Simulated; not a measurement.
# GeCl4N, PBE: a self-consistent calculation at fixed positions

Program: an electronic-structure code (development build), plane waves with its own PAW datasets. The cell is a known structure type with other elements put in, at an estimated volume, with no exact symmetry. It was generated, and needn't be a real material.

## Input

Lengths are in Å, energies in eV and positions fractional. Keys for the starting density, mixing and convergence are left out.

```yaml
crystal:
  lattice:
    - [8.269216, 0.0, 0.0]
    - [0.017322, 8.272193, 0.0]
    - [-0.012027, -0.006343, 4.052675]
  atoms:
    - { symbol: Ge, position: [0.0, 0.0, 0.0] }
    - { symbol: Cl, position: [0.075, 0.268, 0.07] }
    - { symbol: Cl, position: [0.741, 0.071, 0.062] }
    - { symbol: Cl, position: [0.266, 0.938, 0.061] }
    - { symbol: "N", position: [0.013, 0.003, 0.611] }
    - { symbol: Cl, position: [0.934, 0.74, 0.06] }
kpoints:
  mp_grid: { grid: [2, 2, 5], shift: [0.0, 0.0, 0.0] }
magnetization:
  spin_polarized: false
scf:
  occupations: { method: gaussian, width: 0.0261 }
  lower_state_search: "off"
hamiltonian:
  pseudopotentials: { kind: paw }
  xc: pbe
basis:
  ecutwfc: 420
```

## Result

- Free energy: -8993.0740 eV per cell, -1498.8457 eV per atom (its zero depends on the PAW datasets)
- Energy extrapolated to zero smearing: -8993.0691 eV per cell
- Valence electrons: 47
- k-points at the start of the run: 12
- Spin: not polarised

Electrons near each atom are the smooth valence density's integral over a sphere (radii in Å: Ge 1.40, Cl 1.28, N 1.02). The spheres may overlap, only waves up to 11 Å⁻¹ are summed, and the values aren't ionic charges.

| Atom | Electrons |
|---|---|
| Ge 1 | 14.24 |
| Cl 2 | 6.07 |
| Cl 3 | 6.12 |
| Cl 4 | 6.09 |
| N 5 | 4.73 |
| Cl 6 | 6.12 |

Long-wave Fourier components of the smooth valence density, as its integral over the cell times exp(-iG·r), in electrons:

| h k l | d, Å | Re | Im |
|---|---|---|---|
| 0 1 0 | 8.272 | 28.2 | -0.40 |
| 1 0 0 | 8.269 | 28.2 | -0.69 |
| 1 1 0 | 5.854 | 14.7 | -0.32 |
| 1 -1 0 | 5.842 | 15.2 | -0.32 |
| 0 2 0 | 4.136 | 11.8 | -0.04 |
| 2 0 0 | 4.135 | 11.4 | -0.58 |
| 0 0 1 | 4.053 | 25.4 | -4.76 |
| 1 2 0 | 3.702 | 13.0 | -0.34 |
| 2 1 0 | 3.701 | -1.37 | 0.52 |
| 1 -2 0 | 3.696 | -1.00 | -0.59 |
| 2 -1 0 | 3.695 | 13.0 | -0.64 |
| 1 0 -1 | 3.643 | 14.1 | 0.56 |
| 0 1 -1 | 3.642 | 14.5 | 0.27 |
| 0 1 1 | 3.637 | 13.9 | -0.31 |

This state isn't known to be the ground state.
